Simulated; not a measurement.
# Cu2Sc2O4, a composed functional: a self-consistent calculation at fixed positions

Program: an electronic-structure code (development build), plane waves with its own PAW datasets. The cell matches entry 4000166 of the Crystallography Open Database, at 1.048 times its volume per atom.

## Input

Lengths are in Å, energies in eV and positions fractional. Keys for the starting density, mixing and convergence are left out.

```yaml
crystal:
  lattice:
    - [3.28697775, 0.0, 0.0]
    - [-1.64348887, 2.84660786, 0.0]
    - [0.0, 0.0, 11.60402596]
  atoms:
    - { symbol: Cu, position: [0.3333, 0.6667, 0.25] }
    - { symbol: Cu, position: [0.6666, 0.3333, 0.75] }
    - { symbol: Sc, position: [0.0, 0.0, 0.0] }
    - { symbol: Sc, position: [0.0, 0.0, 0.5] }
    - { symbol: O, position: [0.3333, 0.6667, 0.08984] }
    - { symbol: O, position: [0.6666, 0.3333, 0.58984] }
    - { symbol: O, position: [0.3333, 0.6667, 0.41016] }
    - { symbol: O, position: [0.6667, 0.3334, 0.91016] }
kpoints:
  mp_grid: { grid: [6, 6, 2], shift: [0.0, 0.0, 0.0] }
magnetization:
  spin_polarized: false
scf:
  occupations: { method: fermi_dirac }
  lower_state_search: "off"
hamiltonian:
  pseudopotentials: { kind: paw }
  xc:
    exchange: { pbe: { weight: 1.0, kappa: 1.074, mu: 0.156 } }
    correlation: pbesol
basis:
  ecutwfc: 420
```

## Result

- Free energy: -19719.6601 eV per cell, -2464.9575 eV per atom (its zero depends on the PAW datasets)
- Energy extrapolated to zero smearing: -19719.6601 eV per cell
- Valence electrons: 84
- k-points at the start of the run: 40
- Spin: not polarised

Electrons near each atom are the smooth valence density's integral over a sphere (radii in Å: Cu 1.40, Sc 1.40, O 0.95). The spheres may overlap, only waves up to 11 Å⁻¹ are summed, and the values aren't ionic charges.

| Atom | Electrons |
|---|---|
| Cu 1 | 18.84 |
| Cu 2 | 18.84 |
| Sc 3 | 9.80 |
| Sc 4 | 9.80 |
| O 5 | 5.72 |
| O 6 | 5.72 |
| O 7 | 5.72 |
| O 8 | 5.72 |

Long-wave Fourier components of the smooth valence density, as its integral over the cell times exp(-iG·r), in electrons:

| h k l | d, Å | Re | Im |
|---|---|---|---|
| 0 0 2 | 5.802 | -7.20 | 0.00 |
| 0 0 4 | 2.901 | 29.9 | 0.00 |
| 0 1 0 | 2.847 | -10.9 | 0.00 |
| 1 0 0 | 2.847 | -10.9 | -0.01 |
| 1 -1 0 | 2.847 | -10.9 | -0.01 |
| 0 1 1 | 2.765 | 32.0 | 0.00 |
| 0 1 -1 | 2.765 | -32.0 | 0.00 |
| 1 0 1 | 2.765 | -32.0 | -0.01 |
| 1 0 -1 | 2.765 | 32.0 | 0.01 |
| 1 -1 1 | 2.765 | 32.0 | 0.01 |
| 1 -1 -1 | 2.765 | -32.0 | -0.01 |
| 0 1 2 | 2.556 | 20.8 | 0.00 |
| 0 1 -2 | 2.556 | 20.8 | 0.00 |
| 1 0 2 | 2.556 | 20.8 | 0.01 |

This state isn't known to be the ground state.
